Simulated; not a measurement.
# CaVN3, B3LYP: a self-consistent calculation at fixed positions

Program: an electronic-structure code (development build), plane waves with its own PAW datasets. The cell is a known structure type with other elements put in, at an estimated volume. It was generated, and needn't be a real material.

## Input

Lengths are in Å, energies in eV and positions fractional. Keys for the starting density, mixing and convergence are left out.

```yaml
crystal:
  lattice:
    - [3.84752891, 0.0, 0.0]
    - [0.0, 3.84752891, 0.0]
    - [0.0, 0.0, 3.84752891]
  atoms:
    - { symbol: Ca, position: [0.0, 0.0, 0.0] }
    - { symbol: V, position: [0.5, 0.5, 0.5], spin: 2.0 }
    - { symbol: "N", position: [0.5, 0.5, 0.0] }
    - { symbol: "N", position: [0.0, 0.5, 0.5] }
    - { symbol: "N", position: [0.5, 0.0, 0.5] }
kpoints:
  mp_grid: { grid: [5, 5, 5], shift: [0, 0, 0] }
magnetization:
  spin_polarized: true
scf:
  occupations: { method: fermi_dirac }
hamiltonian:
  pseudopotentials: { kind: paw }
  xc: b3lyp
basis:
  ecutwfc: 420
```

## Result

- Free energy: -5898.5217 eV per cell, -1179.7043 eV per atom (its zero depends on the PAW datasets)
- Energy extrapolated to zero smearing: -5898.5141 eV per cell
- Valence electrons: 38
- k-points at the start of the run: 10
- Spin: collinear
- Total spin moment of the cell: about 2.0 μB

Electrons near each atom are the smooth valence density's integral over a sphere (radii in Å: Ca 1.40, V 1.40, N 1.02). The spheres may overlap, only waves up to 11 Å⁻¹ are summed, and the values aren't ionic charges. The spin moments are the program's own, from other spheres that don't overlap.

| Atom | Electrons | Spin moment, μB |
|---|---|---|
| Ca 1 | 8.42 | 0.01 |
| V 2 | 13.74 | -0.59 |
| N 3 | 4.82 | 0.75 |
| N 4 | 4.82 | 0.75 |
| N 5 | 4.82 | 0.75 |

Long-wave Fourier components of the smooth valence density, as its integral over the cell times exp(-iG·r), in electrons:

| h k l | d, Å | Re | Im |
|---|---|---|---|
| 0 0 1 | 3.848 | -6.91 | 0.00 |
| 0 1 0 | 3.848 | -6.91 | 0.00 |
| 1 0 0 | 3.848 | -6.91 | 0.00 |
| 0 1 1 | 2.721 | 9.63 | 0.00 |
| 0 1 -1 | 2.721 | 9.63 | 0.00 |
| 1 0 1 | 2.721 | 9.63 | 0.00 |
| 1 0 -1 | 2.721 | 9.63 | 0.00 |
| 1 1 0 | 2.721 | 9.63 | 0.00 |
| 1 -1 0 | 2.721 | 9.63 | 0.00 |
| 1 1 1 | 2.221 | 5.19 | 0.00 |
| 1 1 -1 | 2.221 | 5.19 | 0.00 |
| 1 -1 1 | 2.221 | 5.19 | 0.00 |
| 1 -1 -1 | 2.221 | 5.19 | 0.00 |
| 0 0 2 | 1.924 | 14.4 | 0.00 |

This state isn't known to be the ground state. A hybrid can settle in a wrong state on a partly filled d or f shell, so these values are doubtful.
